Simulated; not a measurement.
# YbN4, PBE: a self-consistent calculation at fixed positions

Program: an electronic-structure code (development build), plane waves with its own PAW datasets. The system is an isolated atom, molecule or cluster in a periodic box.

## Input

Lengths are in Å, energies in eV and positions fractional. Keys for the starting density, mixing and convergence are left out.

```yaml
crystal:
  lattice:
    - [11.133039, 0.0, 0.0]
    - [0.0, 11.133039, 0.0]
    - [0.0, 0.0, 11.133039]
  atoms:
    - { symbol: Yb, position: [0.5, 0.5, 0.5], spin: 1 }
    - { symbol: "N", position: [0.612171432, 0.612171432, 0.612171432] }
    - { symbol: "N", position: [0.612171432, 0.387828568, 0.387828568] }
    - { symbol: "N", position: [0.387828568, 0.612171432, 0.387828568] }
    - { symbol: "N", position: [0.387828568, 0.387828568, 0.612171432] }
kpoints:
  mp_grid: { grid: [1, 1, 1], shift: [0.0, 0.0, 0.0] }
magnetization:
  spin_polarized: true
scf:
  occupations: { method: fermi_dirac, width: 0.0174 }
hamiltonian:
  pseudopotentials: { kind: paw }
  xc: pbe
basis:
  ecutwfc: 420
```

## Result

- Free energy: -15314.3164 eV per cell, -3062.8633 eV per atom (its zero depends on the PAW datasets)
- Energy extrapolated to zero smearing: -15314.3164 eV per cell
- Valence electrons: 44
- k-points at the start of the run: 1 (the crystal's symmetry wasn't imposed)
- Spin: collinear
- Total spin moment of the cell: about 0.0 μB

Electrons near each atom are the smooth valence density's integral over a sphere (radii in Å: Yb 1.40, N 1.02). The spheres may overlap, only waves up to 11 Å⁻¹ are summed, and the values aren't ionic charges. The spin moments are the program's own, from other spheres that don't overlap.

| Atom | Electrons | Spin moment, μB |
|---|---|---|
| Yb 1 | 22.39 | 0.00 |
| N 2 | 4.27 | 1.71 |
| N 3 | 4.27 | 1.71 |
| N 4 | 4.27 | -1.71 |
| N 5 | 4.27 | -1.71 |

Long-wave Fourier components of the smooth valence density, as its integral over the cell times exp(-iG·r), in electrons:

| h k l | d, Å | Re | Im |
|---|---|---|---|
| 0 0 1 | 11.133 | -37.8 | 0.00 |
| 0 1 0 | 11.133 | -37.8 | 0.00 |
| 1 0 0 | 11.133 | -37.7 | 0.00 |
| 0 1 1 | 7.872 | 33.1 | 0.00 |
| 0 1 -1 | 7.872 | 33.1 | 0.00 |
| 1 0 1 | 7.872 | 33.1 | 0.00 |
| 1 0 -1 | 7.872 | 33.1 | 0.00 |
| 1 1 0 | 7.872 | 33.1 | 0.00 |
| 1 -1 0 | 7.872 | 33.1 | 0.00 |
| 1 1 1 | 6.428 | -29.5 | -5.08 |
| 1 1 -1 | 6.428 | -29.5 | 5.08 |
| 1 -1 1 | 6.428 | -29.5 | 5.08 |
| 1 -1 -1 | 6.428 | -29.5 | -5.08 |
| 0 0 2 | 5.566 | 23.6 | 0.00 |

This state isn't known to be the ground state.
